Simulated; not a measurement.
# Cr4O6, r2SCAN: a self-consistent calculation at fixed positions

Program: an electronic-structure code (development build), plane waves with its own PAW datasets. The cell is strained, with displaced atoms. It was generated, and needn't be a real material.

## Input

Lengths are in Å, energies in eV and positions fractional. Keys for the starting density, mixing and convergence are left out.

```yaml
crystal:
  lattice:
    - [5.39405162, 0.01716664, -0.02690426]
    - [3.10795902, 4.43095188, -0.00098716]
    - [3.07850017, 1.6348136, 4.07953762]
  atoms:
    - { symbol: Cr, position: [0.10089213, 0.10057532, 0.09695326], spin: -3.0 }
    - { symbol: Cr, position: [0.40211895, 0.40419275, 0.39456965], spin: -3.0 }
    - { symbol: Cr, position: [0.90430887, 0.89608567, 0.8994328], spin: -3.0 }
    - { symbol: Cr, position: [0.60391869, 0.5991705, 0.59440418], spin: 3.0 }
    - { symbol: O, position: [0.69939745, 0.80100271, 0.24512286] }
    - { symbol: O, position: [0.24786682, 0.70154779, 0.80147406] }
    - { symbol: O, position: [0.80055252, 0.24768742, 0.70140077] }
    - { symbol: O, position: [0.30361381, 0.19799316, 0.74820167] }
    - { symbol: O, position: [0.75246088, 0.30044932, 0.20113682] }
    - { symbol: O, position: [0.20293866, 0.74608943, 0.30393555] }
kpoints:
  mp_grid: { grid: [5, 5, 5], shift: [0.0, 0.5, 0.5] }
magnetization:
  spin_polarized: true
scf:
  occupations: { method: fermi_dirac, width: 0.0284 }
hamiltonian:
  pseudopotentials: { kind: paw }
  xc: r2scan
basis:
  ecutwfc: 500
```

## Result

- Free energy: -16917.8901 eV per cell, -1691.7890 eV per atom (its zero depends on the PAW datasets)
- Energy extrapolated to zero smearing: -16917.8844 eV per cell
- Valence electrons: 92
- k-points at the start of the run: 63
- Spin: collinear
- Total spin moment of the cell: about 0.0 μB

Electrons near each atom are the smooth valence density's integral over a sphere (radii in Å: Cr 1.40, O 0.95). The spheres may overlap, only waves up to 11 Å⁻¹ are summed, and the values aren't ionic charges. The spin moments are the program's own, from other spheres that don't overlap.

| Atom | Electrons | Spin moment, μB |
|---|---|---|
| Cr 1 | 18.60 | -0.35 |
| Cr 2 | 18.80 | 0.28 |
| Cr 3 | 18.90 | -0.27 |
| Cr 4 | 18.52 | 0.36 |
| O 5 | 6.57 | 0.00 |
| O 6 | 6.51 | 0.00 |
| O 7 | 6.52 | 0.00 |
| O 8 | 6.50 | 0.00 |
| O 9 | 6.52 | 0.00 |
| O 10 | 6.56 | 0.00 |

Long-wave Fourier components of the smooth valence density, as its integral over the cell times exp(-iG·r), in electrons:

| h k l | d, Å | Re | Im |
|---|---|---|---|
| 1 1 1 | 4.564 | -0.49 | 0.00 |
| 1 0 0 | 4.118 | 0.16 | 0.04 |
| 0 1 0 | 4.104 | -0.31 | 0.39 |
| 0 0 1 | 4.090 | 0.13 | -0.37 |
| 1 1 0 | 3.657 | 22.0 | -0.15 |
| 0 1 1 | 3.655 | 22.1 | 0.69 |
| 1 0 1 | 3.615 | 22.0 | 0.35 |
| 1 2 1 | 2.689 | -35.2 | -0.02 |
| 2 1 1 | 2.681 | -35.1 | 0.32 |
| 1 1 2 | 2.665 | -34.9 | -0.10 |
| 1 0 -1 | 2.492 | 24.8 | -1.14 |
| 1 -1 0 | 2.485 | 24.5 | -0.47 |
| 0 1 -1 | 2.473 | 24.7 | -0.88 |
| 2 2 1 | 2.320 | -0.11 | -0.31 |

This state isn't known to be the ground state.
